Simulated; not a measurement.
# Hf2Ge2Te8, r2SCAN: a self-consistent calculation at fixed positions

Program: an electronic-structure code (development build), plane waves with its own PAW datasets. The cell is strained, with displaced atoms. It was generated, and needn't be a real material.

## Input

Lengths are in Å, energies in eV and positions fractional. Keys for the starting density, mixing and convergence are left out.

```yaml
crystal:
  lattice:
    - [4.002874, 0.01013, -0.018867]
    - [1.981133, -8.020744, 0.001068]
    - [0.052023, 0.014446, -10.782018]
  atoms:
    - { symbol: Hf, position: [0.613602, 0.7057, 0.771707] }
    - { symbol: Hf, position: [0.372412, 0.319074, 0.243071] }
    - { symbol: Ge, position: [0.150689, 0.551037, 0.490079] }
    - { symbol: Ge, position: [0.674127, 0.547288, 0.956662] }
    - { symbol: Te, position: [0.086805, 0.950881, 0.713453] }
    - { symbol: Te, position: [0.027615, 0.007653, 0.277654] }
    - { symbol: Te, position: [0.095146, 0.768302, 0.973157] }
    - { symbol: Te, position: [0.900043, 0.188102, 0.475116] }
    - { symbol: Te, position: [0.322933, 0.468727, 0.713968] }
    - { symbol: Te, position: [0.658133, 0.580765, 0.204789] }
    - { symbol: Te, position: [0.41748, 0.241066, 0.99634] }
    - { symbol: Te, position: [0.55505, 0.7688, 0.478607] }
kpoints:
  mp_grid: { grid: [5, 3, 2], shift: [0.5, 0.0, 0.0] }
magnetization:
  spin_polarized: false
scf:
  occupations: { method: fermi_dirac, width: 0.0542 }
  lower_state_search: "off"
hamiltonian:
  pseudopotentials: { kind: paw }
  xc: r2scan
basis:
  ecutwfc: 500
```

## Result

- Free energy: -96031.8437 eV per cell, -8002.6536 eV per atom (its zero depends on the PAW datasets)
- Energy extrapolated to zero smearing: -96031.8233 eV per cell
- Valence electrons: 208
- k-points at the start of the run: 16
- Spin: not polarised

Electrons near each atom are the smooth valence density's integral over a sphere (radii in Å: Hf 1.40, Ge 1.40, Te 1.40). The spheres may overlap, only waves up to 11 Å⁻¹ are summed, and the values aren't ionic charges.

| Atom | Electrons |
|---|---|
| Hf 1 | 24.25 |
| Hf 2 | 23.78 |
| Ge 3 | 12.89 |
| Ge 4 | 13.14 |
| Te 5 | 14.16 |
| Te 6 | 14.13 |
| Te 7 | 14.22 |
| Te 8 | 14.12 |
| Te 9 | 14.34 |
| Te 10 | 14.22 |
| Te 11 | 14.11 |
| Te 12 | 14.16 |

Long-wave Fourier components of the smooth valence density, as the integral over the cell of the density times exp(-iG·r), in electrons:

| h k l | d, Å | Re | Im |
|---|---|---|---|
| 0 0 1 | 10.782 | -1.05 | 1.18 |
| 0 1 0 | 8.026 | -30.6 | 18.1 |
| 0 1 -1 | 6.446 | 30.7 | 4.24 |
| 0 1 1 | 6.430 | -53.1 | -0.20 |
| 0 0 2 | 5.391 | -17.8 | 10.2 |
| 0 1 -2 | 4.480 | 8.50 | -4.09 |
| 0 1 2 | 4.470 | -8.72 | 4.72 |
| 0 2 0 | 4.013 | -16.7 | -12.1 |
| 1 0 0 | 3.888 | -20.2 | -10.5 |
| 1 1 0 | 3.879 | 14.6 | -3.29 |
| 0 2 -1 | 3.764 | -15.5 | 0.46 |
| 0 2 1 | 3.758 | -5.94 | 2.07 |
| 1 0 1 | 3.669 | -22.0 | 1.78 |
| 1 1 1 | 3.660 | 10.4 | 8.06 |

This state isn't known to be the ground state.
